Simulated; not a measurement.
# Sr2MoMgS6, r2SCAN: a self-consistent calculation at fixed positions

Program: an electronic-structure code (development build), plane waves with its own PAW datasets. The cell is a known structure type with other elements put in, at an estimated volume. It was generated, and needn't be a real material.

## Input

Lengths are in Å, energies in eV and positions fractional. Keys for the starting density, mixing and convergence are left out.

```yaml
crystal:
  lattice:
    - [-0.001693, 6.459387, 0.0]
    - [6.457845, 0.0, 0.0]
    - [3.228876, 3.227925, -4.594344]
  atoms:
    - { symbol: Sr, position: [0.25154, 0.7515, 0.4998] }
    - { symbol: Sr, position: [0.74846, 0.2485, 0.5002] }
    - { symbol: Mo, position: [0.0, 0.0, 0.0] }
    - { symbol: Mg, position: [0.5, 0.5, 0.0] }
    - { symbol: S, position: [0.23148, 0.2408, 0.50606] }
    - { symbol: S, position: [0.76852, 0.7592, 0.49394] }
    - { symbol: S, position: [0.2188, 0.25862, 0.01536] }
    - { symbol: S, position: [0.7812, 0.74138, 0.98464] }
    - { symbol: S, position: [0.26686, 0.77728, 0.0164] }
    - { symbol: S, position: [0.73314, 0.22272, 0.9836] }
kpoints:
  mp_grid: { grid: [4, 4, 4], shift: [0.0, 0.0, 0.0] }
magnetization:
  spin_polarized: false
scf:
  occupations: { method: methfessel_paxton, width: 0.1958 }
  lower_state_search: "off"
hamiltonian:
  pseudopotentials: { kind: paw }
  xc: r2scan
total_charge: 1
basis:
  ecutwfc: 500
```

## Result

- Free energy: -19459.5631 eV per cell, -1945.9563 eV per atom (its zero depends on the PAW datasets)
- Energy extrapolated to zero smearing: -19459.5602 eV per cell
- Valence electrons: 79
- k-points at the start of the run: 36
- Spin: not polarised

Electrons near each atom are the smooth valence density's integral over a sphere (radii in Å: Sr 1.40, Mo 1.40, Mg 1.40, S 1.32). The spheres may overlap, only waves up to 11 Å⁻¹ are summed, and the values aren't ionic charges.

| Atom | Electrons |
|---|---|
| Sr 1 | 7.95 |
| Sr 2 | 7.95 |
| Mo 3 | 13.17 |
| Mg 4 | 9.68 |
| S 5 | 5.48 |
| S 6 | 5.48 |
| S 7 | 5.50 |
| S 8 | 5.50 |
| S 9 | 5.51 |
| S 10 | 5.51 |

Long-wave Fourier components of the smooth valence density, as its integral over the cell times exp(-iG·r), in electrons:

| h k l | d, Å | Re | Im |
|---|---|---|---|
| 1 0 0 | 5.285 | 4.28 | 0.00 |
| 0 1 1 | 5.284 | 3.33 | 0.00 |
| 1 0 1 | 5.283 | 0.90 | 0.00 |
| 0 1 0 | 5.283 | 4.27 | 0.00 |
| 0 0 1 | 4.594 | 13.8 | 0.00 |
| 1 -1 0 | 4.567 | 13.5 | 0.00 |
| 1 1 1 | 4.566 | 13.1 | 0.00 |
| 1 -1 -1 | 3.240 | 19.2 | 0.00 |
| 1 1 0 | 3.239 | 19.4 | 0.00 |
| 1 -1 1 | 3.239 | 19.4 | 0.00 |
| 1 1 2 | 3.239 | 18.8 | 0.00 |
| 2 0 1 | 3.230 | 19.9 | 0.00 |
| 0 2 1 | 3.229 | 20.2 | 0.00 |
| 1 0 -1 | 2.768 | 0.81 | 0.00 |

This state isn't known to be the ground state.
